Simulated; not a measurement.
# Tb2O2Se2, r2SCAN: a self-consistent calculation at fixed positions

Program: an electronic-structure code (development build), plane waves with its own PAW datasets. The cell is a known structure type with other elements put in, then strained and with its atoms displaced. It was generated, and needn't be a real material.

## Input

Lengths are in Å, energies in eV and positions fractional. Keys for the starting density, mixing and convergence are left out.

```yaml
crystal:
  lattice:
    - [4.119506, 0.088504, -0.06197]
    - [0.088504, 3.944948, -0.013247]
    - [-0.107888, -0.023062, 7.24236]
  atoms:
    - { symbol: Tb, position: [0.995123, 0.495707, 0.181625] }
    - { symbol: Tb, position: [0.475438, 0.995351, 0.826011] }
    - { symbol: O, position: [0.988405, 0.001623, 0.991647] }
    - { symbol: O, position: [0.480146, 0.528159, 0.987669] }
    - { symbol: Se, position: [0.024118, 0.520674, 0.617753] }
    - { symbol: Se, position: [0.495714, 0.006191, 0.359045] }
kpoints:
  mp_grid: { grid: [5, 5, 3], shift: [0.5, 0.0, 0.5] }
magnetization:
  spin_polarized: false
scf:
  occupations: { method: fermi_dirac, width: 0.035 }
  lower_state_search: standard
hamiltonian:
  pseudopotentials: { kind: paw }
  xc: r2scan
basis:
  ecutwfc: 500
```

## Result

- Free energy: -32004.6180 eV per cell, -5334.1030 eV per atom (its zero depends on the PAW datasets)
- Energy extrapolated to zero smearing: -32004.6026 eV per cell
- Valence electrons: 82
- k-points at the start of the run: 38
- Spin: not polarised

Electrons near each atom are the smooth valence density's integral over a sphere (radii in Å: Tb 1.40, O 0.95, Se 1.40). The spheres may overlap, only waves up to 11 Å⁻¹ are summed, and the values aren't ionic charges.

| Atom | Electrons |
|---|---|
| Tb 1 | 16.65 |
| Tb 2 | 16.74 |
| O 3 | 5.64 |
| O 4 | 5.66 |
| Se 5 | 14.85 |
| Se 6 | 14.87 |

Long-wave Fourier components of the smooth valence density, as its integral over the cell times exp(-iG·r), in electrons:

| h k l | d, Å | Re | Im |
|---|---|---|---|
| 0 0 1 | 7.240 | 6.11 | -1.09 |
| 1 0 0 | 4.115 | 0.07 | -4.32 |
| 0 1 0 | 3.942 | 0.16 | 2.05 |
| 1 0 -1 | 3.624 | -4.85 | 6.56 |
| 0 0 2 | 3.620 | -7.39 | 1.96 |
| 1 0 1 | 3.533 | 1.51 | -5.36 |
| 0 1 -1 | 3.470 | 3.92 | -5.66 |
| 0 1 1 | 3.454 | -0.25 | 5.66 |
| 1 1 0 | 2.911 | -34.2 | 0.42 |
| 1 -1 0 | 2.786 | -33.8 | -0.25 |
| 1 0 -2 | 2.759 | 1.77 | 37.8 |
| 1 1 -1 | 2.725 | 13.5 | -5.49 |
| 1 0 2 | 2.679 | 2.46 | -35.9 |
| 1 1 1 | 2.678 | 12.1 | -1.03 |

This state isn't known to be the ground state.
